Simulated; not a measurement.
# VF6Cs2Tl, PBE +U: a self-consistent calculation at fixed positions

Program: an electronic-structure code (development build), plane waves with its own PAW datasets. The cell is strained, with displaced atoms. It was generated, and needn't be a real material.

## Input

Lengths are in Å, energies in eV and positions fractional. Keys for the starting density, mixing and convergence are left out.

```yaml
crystal:
  lattice:
    - [0.136859, 4.706903, 4.612691]
    - [4.772867, 0.064345, 4.685204]
    - [4.730045, 4.736594, 0.107167]
  atoms:
    - { symbol: V, position: [0.993727, 0.03618, 0.012863] }
    - { symbol: F, position: [0.79586, 0.19001, 0.243106] }
    - { symbol: F, position: [0.205666, 0.790242, 0.218681] }
    - { symbol: F, position: [0.18859, 0.810667, 0.806187] }
    - { symbol: F, position: [0.789015, 0.231086, 0.736114] }
    - { symbol: F, position: [0.21602, 0.239688, 0.780047] }
    - { symbol: F, position: [0.725532, 0.856577, 0.226326] }
    - { symbol: Cs, position: [0.2377, 0.313836, 0.21133] }
    - { symbol: Cs, position: [0.717942, 0.781719, 0.732738] }
    - { symbol: Tl, position: [0.529439, 0.521308, 0.475499] }
kpoints:
  mp_grid: { grid: [4, 4, 4], shift: [0.5, 0.5, 0.0] }
magnetization:
  spin_polarized: false
scf:
  occupations: { method: fermi_dirac }
hamiltonian:
  pseudopotentials: { kind: paw }
  xc: pbe
  hubbard:
    projectors: all-electron-ortho-atomic
    sites: [{ species: V, l: d, u: 4.53, j: 0.46 }]
basis:
  ecutwfc: 420
```

## Result

- Free energy: -30553.4843 eV per cell, -3055.3484 eV per atom (its zero depends on the PAW datasets)
- Energy extrapolated to zero smearing: -30553.4839 eV per cell
- Valence electrons: 86
- k-points at the start of the run: 32
- Spin: not polarised

Electrons near each atom are the smooth valence density's integral over a sphere (radii in Å: V 1.40, F 0.96, Cs 1.40, Tl 1.40). The spheres may overlap, only waves up to 11 Å⁻¹ are summed, and the values aren't ionic charges.

| Atom | Electrons |
|---|---|
| V 1 | 12.60 |
| F 2 | 6.74 |
| F 3 | 6.70 |
| F 4 | 6.68 |
| F 5 | 6.67 |
| F 6 | 6.70 |
| F 7 | 6.69 |
| Cs 8 | 6.69 |
| Cs 9 | 6.69 |
| Tl 10 | 11.18 |

Eigenvalues of the Hubbard occupation matrices (for one spin):

- V 1 3d: 0.09 0.10 0.15 0.23 0.99

Long-wave Fourier components of the smooth valence density, as its integral over the cell times exp(-iG·r), in electrons:

| h k l | d, Å | Re | Im |
|---|---|---|---|
| 1 1 1 | 5.494 | 9.18 | -1.65 |
| 0 1 0 | 5.395 | 11.0 | -2.18 |
| 0 0 1 | 5.327 | 6.83 | -2.57 |
| 1 0 0 | 5.283 | 8.03 | 2.47 |
| 1 0 1 | 4.689 | 22.6 | -5.32 |
| 0 1 1 | 4.680 | 22.8 | -2.90 |
| 1 1 0 | 4.593 | 22.4 | -1.81 |
| 1 1 2 | 3.346 | 13.3 | -3.46 |
| 1 2 1 | 3.343 | 15.4 | -2.91 |
| 2 1 1 | 3.292 | 12.1 | -5.81 |
| 1 -1 0 | 3.280 | 12.8 | 8.68 |
| 0 1 -1 | 3.270 | 12.5 | 0.27 |
| 1 0 -1 | 3.216 | 12.9 | -7.38 |
| 1 2 2 | 2.866 | -4.16 | -3.36 |

This state isn't known to be the ground state.
